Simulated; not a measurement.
# Cr2F4, HSE06: a self-consistent calculation at fixed positions

Program: an electronic-structure code (development build), plane waves with its own PAW datasets. The cell is a known structure type with other elements put in, at an estimated volume. It was generated, and needn't be a real material.

## Input

Lengths are in Å, energies in eV and positions fractional. Keys for the starting density, mixing and convergence are left out.

```yaml
crystal:
  lattice:
    - [4.805966, 0.0, 0.0]
    - [0.0, 4.805966, 0.0]
    - [0.0, 0.0, 3.286404]
  atoms:
    - { symbol: Cr, position: [0.0, 0.0, 0.0], spin: 3.0 }
    - { symbol: Cr, position: [0.5, 0.5, 0.5], spin: -3.0 }
    - { symbol: F, position: [0.31, 0.31, 0.0] }
    - { symbol: F, position: [0.19, 0.81, 0.5] }
    - { symbol: F, position: [0.69, 0.69, 0.0] }
    - { symbol: F, position: [0.81, 0.19, 0.5] }
kpoints:
  mp_grid: { grid: [4, 4, 6], shift: [0, 0, 0] }
magnetization:
  spin_polarized: true
scf:
  occupations: { method: fermi_dirac }
hamiltonian:
  pseudopotentials: { kind: paw }
  xc: hse06
basis:
  ecutwfc: 420
```

## Result

- Free energy: -9990.4158 eV per cell, -1665.0693 eV per atom (its zero depends on the PAW datasets)
- Energy extrapolated to zero smearing: -9990.4158 eV per cell
- Valence electrons: 56
- k-points at the start of the run: 28
- Spin: collinear
- Total spin moment of the cell: about 0.0 μB

Electrons near each atom are the smooth valence density's integral over a sphere (radii in Å: Cr 1.40, F 0.96). The spheres may overlap, only waves up to 11 Å⁻¹ are summed, and the values aren't ionic charges. The spin moments are the program's own, from other spheres that don't overlap.

| Atom | Electrons | Spin moment, μB |
|---|---|---|
| Cr 1 | 13.18 | 3.26 |
| Cr 2 | 13.18 | -3.26 |
| F 3 | 6.79 | -0.05 |
| F 4 | 6.79 | 0.05 |
| F 5 | 6.79 | -0.05 |
| F 6 | 6.79 | 0.05 |

Long-wave Fourier components of the smooth valence density, as the integral over the cell of the density times exp(-iG·r), in electrons:

| h k l | d, Å | Re | Im |
|---|---|---|---|
| 1 1 0 | 3.398 | 23.2 | 0.00 |
| 1 -1 0 | 3.398 | 23.2 | 0.00 |
| 0 1 1 | 2.713 | 9.89 | 0.00 |
| 0 1 -1 | 2.713 | 9.89 | 0.00 |
| 1 0 1 | 2.713 | 9.89 | 0.00 |
| 1 0 -1 | 2.713 | 9.89 | 0.00 |
| 0 2 0 | 2.403 | 2.23 | 0.00 |
| 2 0 0 | 2.403 | 2.23 | 0.00 |
| 1 1 1 | 2.362 | -16.2 | 0.00 |
| 1 1 -1 | 2.362 | -16.2 | 0.00 |
| 1 -1 1 | 2.362 | 16.2 | 0.00 |
| 1 -1 -1 | 2.362 | 16.2 | 0.00 |
| 1 2 0 | 2.149 | 11.2 | 0.00 |
| 1 -2 0 | 2.149 | -11.2 | 0.00 |

This state isn't known to be the ground state. A hybrid can settle in a wrong state on a partly filled d or f shell, so these values are doubtful.
